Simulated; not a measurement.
# V2O4, r2SCAN: a self-consistent calculation at fixed positions

Program: an electronic-structure code (development build), plane waves with its own PAW datasets. The cell is a known structure type with other elements put in, at an estimated volume. It was generated, and needn't be a real material.

## Input

Lengths are in Å, energies in eV and positions fractional. Keys for the starting density, mixing and convergence are left out.

```yaml
crystal:
  lattice:
    - [4.65505884, 0.0, 0.0]
    - [0.0, 4.65505884, 0.0]
    - [0.0, 0.0, 3.06001073]
  atoms:
    - { symbol: V, position: [0.0, 0.0, 0.0], spin: 2.0 }
    - { symbol: V, position: [0.5, 0.5, 0.5], spin: 2.0 }
    - { symbol: O, position: [0.304, 0.304, 0.0] }
    - { symbol: O, position: [0.696, 0.696, 0.0] }
    - { symbol: O, position: [0.804, 0.196, 0.5] }
    - { symbol: O, position: [0.196, 0.804, 0.5] }
kpoints:
  mp_grid: { grid: [4, 4, 6], shift: [0.5, 0.5, 0.5] }
magnetization:
  spin_polarized: true
scf:
  occupations: { method: fermi_dirac }
hamiltonian:
  pseudopotentials: { kind: paw }
  xc: r2scan
basis:
  ecutwfc: 500
```

## Result

- Free energy: -8113.0755 eV per cell, -1352.1792 eV per atom (its zero depends on the PAW datasets)
- Energy extrapolated to zero smearing: -8113.0203 eV per cell
- Valence electrons: 50
- k-points at the start of the run: 9
- Spin: collinear
- Total spin moment of the cell: about 2.0 μB

Electrons near each atom are the smooth valence density's integral over a sphere (radii in Å: V 1.40, O 0.95). The spheres may overlap, only waves up to 11 Å⁻¹ are summed, and the values aren't ionic charges. The spin moments are the program's own, from other spheres that don't overlap.

| Atom | Electrons | Spin moment, μB |
|---|---|---|
| V 1 | 12.64 | 0.97 |
| V 2 | 12.64 | 0.97 |
| O 3 | 5.69 | -0.10 |
| O 4 | 5.69 | -0.10 |
| O 5 | 5.69 | -0.10 |
| O 6 | 5.69 | -0.10 |

Long-wave Fourier components of the smooth valence density, as its integral over the cell times exp(-iG·r), in electrons:

| h k l | d, Å | Re | Im |
|---|---|---|---|
| 1 1 0 | 3.292 | 19.3 | 0.00 |
| 1 -1 0 | 3.292 | 19.3 | 0.00 |
| 0 1 1 | 2.557 | 9.07 | 0.00 |
| 0 1 -1 | 2.557 | 9.07 | 0.00 |
| 1 0 1 | 2.557 | 9.07 | 0.00 |
| 1 0 -1 | 2.557 | 9.07 | 0.00 |
| 0 2 0 | 2.328 | 2.03 | 0.00 |
| 2 0 0 | 2.328 | 2.03 | 0.00 |
| 1 1 1 | 2.241 | -12.4 | 0.00 |
| 1 1 -1 | 2.241 | -12.4 | 0.00 |
| 1 -1 1 | 2.241 | 12.4 | 0.00 |
| 1 -1 -1 | 2.241 | 12.4 | 0.00 |
| 1 2 0 | 2.082 | 7.66 | 0.00 |
| 1 -2 0 | 2.082 | -7.66 | 0.00 |

This state isn't known to be the ground state.
